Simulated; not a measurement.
# Cl2Ba2H2, a composed functional: a self-consistent calculation at fixed positions

Program: an electronic-structure code (development build), plane waves with its own PAW datasets. The cell matches entry 1534955 of the Crystallography Open Database, at 1.026 times its volume per atom.

## Input

Lengths are in Å, energies in eV and positions fractional. Keys for the starting density, mixing and convergence are left out.

```yaml
crystal:
  lattice:
    - [4.43195712, 0.0, 0.0]
    - [0.0, 4.43195712, 0.0]
    - [0.0, 0.0, 7.30052472]
  atoms:
    - { symbol: Cl, position: [0.25, 0.25, 0.6526] }
    - { symbol: Cl, position: [0.75, 0.75, 0.3474] }
    - { symbol: Ba, position: [0.25, 0.25, 0.2091] }
    - { symbol: Ba, position: [0.75, 0.75, 0.7909] }
    - { symbol: H, position: [0.75, 0.25, 0.0] }
    - { symbol: H, position: [0.25, 0.75, 0.0] }
kpoints:
  mp_grid: { grid: [4, 4, 3], shift: [0.0, 0.0, 0.0] }
magnetization:
  spin_polarized: false
scf:
  occupations: { method: fermi_dirac, width: 0.0496 }
  lower_state_search: "off"
hamiltonian:
  pseudopotentials: { kind: paw }
  xc: { exchange: r2scan, correlation: pbe }
basis:
  ecutwfc: 500
```

## Result

- Free energy: -14138.4615 eV per cell, -2356.4102 eV per atom (its zero depends on the PAW datasets)
- Energy extrapolated to zero smearing: -14138.4615 eV per cell
- Valence electrons: 36
- k-points at the start of the run: 12
- Spin: not polarised

Electrons near each atom are the smooth valence density's integral over a sphere (radii in Å: Cl 1.28, Ba 1.40, H 0.66). The spheres may overlap, only waves up to 11 Å⁻¹ are summed, and the values aren't ionic charges.

| Atom | Electrons |
|---|---|
| Cl 1 | 6.26 |
| Cl 2 | 6.26 |
| Ba 3 | 7.32 |
| Ba 4 | 7.32 |
| H 5 | 0.65 |
| H 6 | 0.65 |

Long-wave Fourier components of the smooth valence density, as its integral over the cell times exp(-iG·r), in electrons:

| h k l | d, Å | Re | Im |
|---|---|---|---|
| 0 0 1 | 7.301 | -1.07 | 0.00 |
| 0 1 1 | 3.788 | -1.76 | 0.00 |
| 0 1 -1 | 3.788 | 1.76 | 0.00 |
| 1 0 1 | 3.788 | -1.76 | 0.00 |
| 1 0 -1 | 3.788 | 1.76 | 0.00 |
| 0 0 2 | 3.650 | -9.15 | 0.00 |
| 1 1 0 | 3.134 | -13.2 | 0.00 |
| 1 -1 0 | 3.134 | 13.2 | 0.00 |
| 1 1 1 | 2.880 | 3.92 | 0.00 |
| 1 1 -1 | 2.880 | 3.92 | 0.00 |
| 1 -1 1 | 2.880 | -3.92 | 0.00 |
| 1 -1 -1 | 2.880 | -3.92 | 0.00 |
| 0 1 2 | 2.818 | -9.02 | 0.00 |
| 0 1 -2 | 2.818 | 9.02 | 0.00 |

This state isn't known to be the ground state.
